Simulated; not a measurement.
# Hg4Cl8, r2SCAN: a self-consistent calculation at fixed positions

Program: an electronic-structure code (development build), plane waves with its own PAW datasets. The cell is strained, with displaced atoms. It was generated, and needn't be a real material.

## Input

Lengths are in Å, energies in eV and positions fractional. Keys for the starting density, mixing and convergence are left out.

```yaml
crystal:
  lattice:
    - [4.44661, -0.001532, -0.002475]
    - [-0.00451, 13.083364, -0.009909]
    - [-0.003412, -0.00464, 6.125411]
  atoms:
    - { symbol: Hg, position: [0.053297, 0.137299, 0.225583] }
    - { symbol: Hg, position: [0.929551, 0.85759, 0.715311] }
    - { symbol: Hg, position: [0.599067, 0.389775, 0.754492] }
    - { symbol: Hg, position: [0.404268, 0.620647, 0.210759] }
    - { symbol: Cl, position: [0.41863, 0.245636, 0.258352] }
    - { symbol: Cl, position: [0.629908, 0.733185, 0.738074] }
    - { symbol: Cl, position: [0.898441, 0.244351, 0.76282] }
    - { symbol: Cl, position: [0.060517, 0.765877, 0.249153] }
    - { symbol: Cl, position: [0.812836, 0.506844, 0.27719] }
    - { symbol: Cl, position: [0.2199, 0.512716, 0.755934] }
    - { symbol: Cl, position: [0.366674, 0.00984, 0.741871] }
    - { symbol: Cl, position: [0.664723, 0.989719, 0.259869] }
kpoints:
  mp_grid: { grid: [4, 2, 3], shift: [0.5, 0.5, 0.5] }
magnetization:
  spin_polarized: false
scf:
  occupations: { method: fermi_dirac }
  lower_state_search: "off"
hamiltonian:
  pseudopotentials: { kind: paw }
  xc: r2scan
basis:
  ecutwfc: 500
```

## Result

- Free energy: -63986.7883 eV per cell, -5332.2324 eV per atom (its zero depends on the PAW datasets)
- Energy extrapolated to zero smearing: -63986.7882 eV per cell
- Valence electrons: 136
- k-points at the start of the run: 12
- Spin: not polarised

Electrons near each atom are the smooth valence density's integral over a sphere (radii in Å: Hg 1.40, Cl 1.28). The spheres may overlap, only waves up to 11 Å⁻¹ are summed, and the values aren't ionic charges.

| Atom | Electrons |
|---|---|
| Hg 1 | 18.54 |
| Hg 2 | 18.56 |
| Hg 3 | 18.52 |
| Hg 4 | 18.42 |
| Cl 5 | 6.33 |
| Cl 6 | 6.40 |
| Cl 7 | 6.19 |
| Cl 8 | 6.14 |
| Cl 9 | 6.18 |
| Cl 10 | 6.20 |
| Cl 11 | 6.08 |
| Cl 12 | 6.11 |

Long-wave Fourier components of the smooth valence density, as the integral over the cell of the density times exp(-iG·r), in electrons:

| h k l | d, Å | Re | Im |
|---|---|---|---|
| 0 1 0 | 13.083 | -3.74 | 2.13 |
| 0 2 0 | 6.542 | -2.18 | -2.79 |
| 0 0 1 | 6.125 | 1.94 | 0.34 |
| 0 1 -1 | 5.551 | -0.85 | -0.06 |
| 0 1 1 | 5.544 | -6.77 | -5.69 |
| 0 2 -1 | 4.475 | 57.0 | -10.1 |
| 0 2 1 | 4.468 | -57.7 | -7.69 |
| 1 0 0 | 4.447 | 0.99 | 4.48 |
| 0 3 0 | 4.361 | -10.3 | -0.75 |
| 1 -1 0 | 4.211 | 27.8 | -0.31 |
| 1 1 0 | 4.209 | 30.0 | 1.39 |
| 1 -2 0 | 3.679 | 15.8 | -2.04 |
| 1 2 0 | 3.676 | -38.1 | -0.36 |
| 1 0 -1 | 3.600 | 17.7 | -2.38 |

This state isn't known to be the ground state.
